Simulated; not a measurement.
# Ge2Zr2Se2, PBEsol: a self-consistent calculation at fixed positions

Program: an electronic-structure code (development build), plane waves with its own PAW datasets. The cell matches entry 1538436 of the Crystallography Open Database, at 0.997 times its volume per atom.

## Input

Lengths are in Å, energies in eV and positions fractional. Keys for the starting density, mixing and convergence are left out.

```yaml
crystal:
  lattice:
    - [3.686147, 0.0, 0.0]
    - [0.0, 3.686147, 0.0]
    - [0.0, 0.0, 8.231397]
  atoms:
    - { symbol: Ge, position: [0.0, 0.0, 0.0] }
    - { symbol: Ge, position: [0.5, 0.5, 0.0] }
    - { symbol: Zr, position: [0.0, 0.5, 0.268] }
    - { symbol: Zr, position: [0.5, 0.0, 0.732] }
    - { symbol: Se, position: [0.0, 0.5, 0.618] }
    - { symbol: Se, position: [0.5, 0.0, 0.382] }
kpoints:
  mp_grid: { grid: [5, 5, 3], shift: [0.5, 0.5, 0.0] }
magnetization:
  spin_polarized: false
scf:
  occupations: { method: fermi_dirac }
  lower_state_search: "off"
hamiltonian:
  pseudopotentials: { kind: paw }
  xc: pbesol
basis:
  ecutwfc: 420
```

## Result

- Free energy: -27619.4883 eV per cell, -4603.2480 eV per atom (its zero depends on the PAW datasets)
- Energy extrapolated to zero smearing: -27619.4560 eV per cell
- Valence electrons: 84
- k-points at the start of the run: 12
- Spin: not polarised

Electrons near each atom are the smooth valence density's integral over a sphere (radii in Å: Ge 1.40, Zr 1.40, Se 1.40). The spheres may overlap, only waves up to 11 Å⁻¹ are summed, and the values aren't ionic charges.

| Atom | Electrons |
|---|---|
| Ge 1 | 13.22 |
| Ge 2 | 13.22 |
| Zr 3 | 10.02 |
| Zr 4 | 10.02 |
| Se 5 | 15.21 |
| Se 6 | 15.21 |

Long-wave Fourier components of the smooth valence density, as its integral over the cell times exp(-iG·r), in electrons:

| h k l | d, Å | Re | Im |
|---|---|---|---|
| 0 0 1 | 8.231 | 1.74 | 0.00 |
| 0 0 2 | 4.116 | 9.25 | 0.00 |
| 0 1 1 | 3.364 | 0.00 | -2.49 |
| 0 1 -1 | 3.364 | 0.00 | 2.49 |
| 1 0 1 | 3.364 | 0.00 | 2.49 |
| 1 0 -1 | 3.364 | 0.00 | -2.49 |
| 0 1 2 | 2.746 | 0.00 | 18.1 |
| 0 1 -2 | 2.746 | 0.00 | -18.1 |
| 1 0 2 | 2.746 | 0.00 | -18.1 |
| 1 0 -2 | 2.746 | 0.00 | 18.1 |
| 0 0 3 | 2.744 | 34.0 | 0.00 |
| 1 1 0 | 2.607 | -11.8 | 0.00 |
| 1 -1 0 | 2.607 | -11.8 | 0.00 |
| 1 1 1 | 2.485 | 32.2 | 0.00 |

This state isn't known to be the ground state.
